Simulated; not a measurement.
# Se2F8Na4, PBE: a self-consistent calculation at fixed positions

Program: an electronic-structure code (development build), plane waves with its own PAW datasets. The cell is a known structure type with other elements put in, then strained and with its atoms displaced. It was generated, and needn't be a real material.

## Input

Lengths are in Å, energies in eV and positions fractional. Keys for the starting density, mixing and convergence are left out.

```yaml
crystal:
  lattice:
    - [-3.268973, -0.022021, 5.282588]
    - [3.306316, -0.227278, 5.304998]
    - [3.075792, 6.64895, -0.143212]
  atoms:
    - { symbol: Se, position: [0.115374, 0.122199, 0.244024] }
    - { symbol: Se, position: [0.876727, 0.874389, 0.740533] }
    - { symbol: F, position: [0.292919, 0.123016, 0.101849] }
    - { symbol: F, position: [0.148152, 0.29798, 0.375459] }
    - { symbol: F, position: [0.255073, 0.780934, 0.400359] }
    - { symbol: F, position: [0.804308, 0.268198, 0.113535] }
    - { symbol: F, position: [0.705385, 0.841001, 0.891465] }
    - { symbol: F, position: [0.838146, 0.697344, 0.597342] }
    - { symbol: F, position: [0.73303, 0.221656, 0.593565] }
    - { symbol: F, position: [0.216906, 0.738205, 0.901896] }
    - { symbol: Na, position: [0.441826, 0.433251, 0.270513] }
    - { symbol: Na, position: [0.796742, 0.790673, 0.248838] }
    - { symbol: Na, position: [0.552342, 0.547189, 0.761218] }
    - { symbol: Na, position: [0.187396, 0.195661, 0.7511] }
kpoints:
  mp_grid: { grid: [4, 4, 3], shift: [0.5, 0.0, 0.5] }
magnetization:
  spin_polarized: false
scf:
  occupations: { method: fermi_dirac }
  lower_state_search: "off"
hamiltonian:
  pseudopotentials: { kind: paw }
  xc: pbe
basis:
  ecutwfc: 420
```

## Result

- Free energy: -23341.3847 eV per cell, -1667.2418 eV per atom (its zero depends on the PAW datasets)
- Energy extrapolated to zero smearing: -23341.2726 eV per cell
- Valence electrons: 124
- k-points at the start of the run: 24
- Spin: not polarised

Electrons near each atom are the smooth valence density's integral over a sphere (radii in Å: Se 1.40, F 0.96, Na 1.40). The spheres may overlap, only waves up to 11 Å⁻¹ are summed, and the values aren't ionic charges.

| Atom | Electrons |
|---|---|
| Se 1 | 17.75 |
| Se 2 | 16.52 |
| F 3 | 6.82 |
| F 4 | 6.87 |
| F 5 | 6.73 |
| F 6 | 6.85 |
| F 7 | 6.77 |
| F 8 | 6.81 |
| F 9 | 6.72 |
| F 10 | 6.73 |
| Na 11 | 8.23 |
| Na 12 | 8.21 |
| Na 13 | 8.20 |
| Na 14 | 8.20 |

Long-wave Fourier components of the smooth valence density, as its integral over the cell times exp(-iG·r), in electrons:

| h k l | d, Å | Re | Im |
|---|---|---|---|
| 0 0 1 | 6.736 | -0.87 | -1.17 |
| 0 1 0 | 5.311 | 14.7 | 0.58 |
| 1 1 0 | 5.290 | 1.23 | -2.83 |
| 1 0 0 | 5.197 | 16.7 | 0.50 |
| 1 0 -1 | 5.094 | 18.5 | -0.51 |
| 0 1 1 | 5.028 | -17.1 | 0.02 |
| 1 1 -1 | 4.257 | 15.5 | -4.36 |
| 1 1 1 | 4.070 | -17.4 | -3.55 |
| 0 1 -1 | 3.641 | 27.4 | 0.47 |
| 1 0 1 | 3.545 | -24.4 | -3.33 |
| 1 0 -2 | 3.447 | -29.1 | 4.16 |
| 0 1 2 | 3.376 | -24.7 | -1.85 |
| 0 0 2 | 3.368 | -38.1 | 0.93 |
| 1 -1 -1 | 3.283 | -0.64 | -0.35 |

This state isn't known to be the ground state.
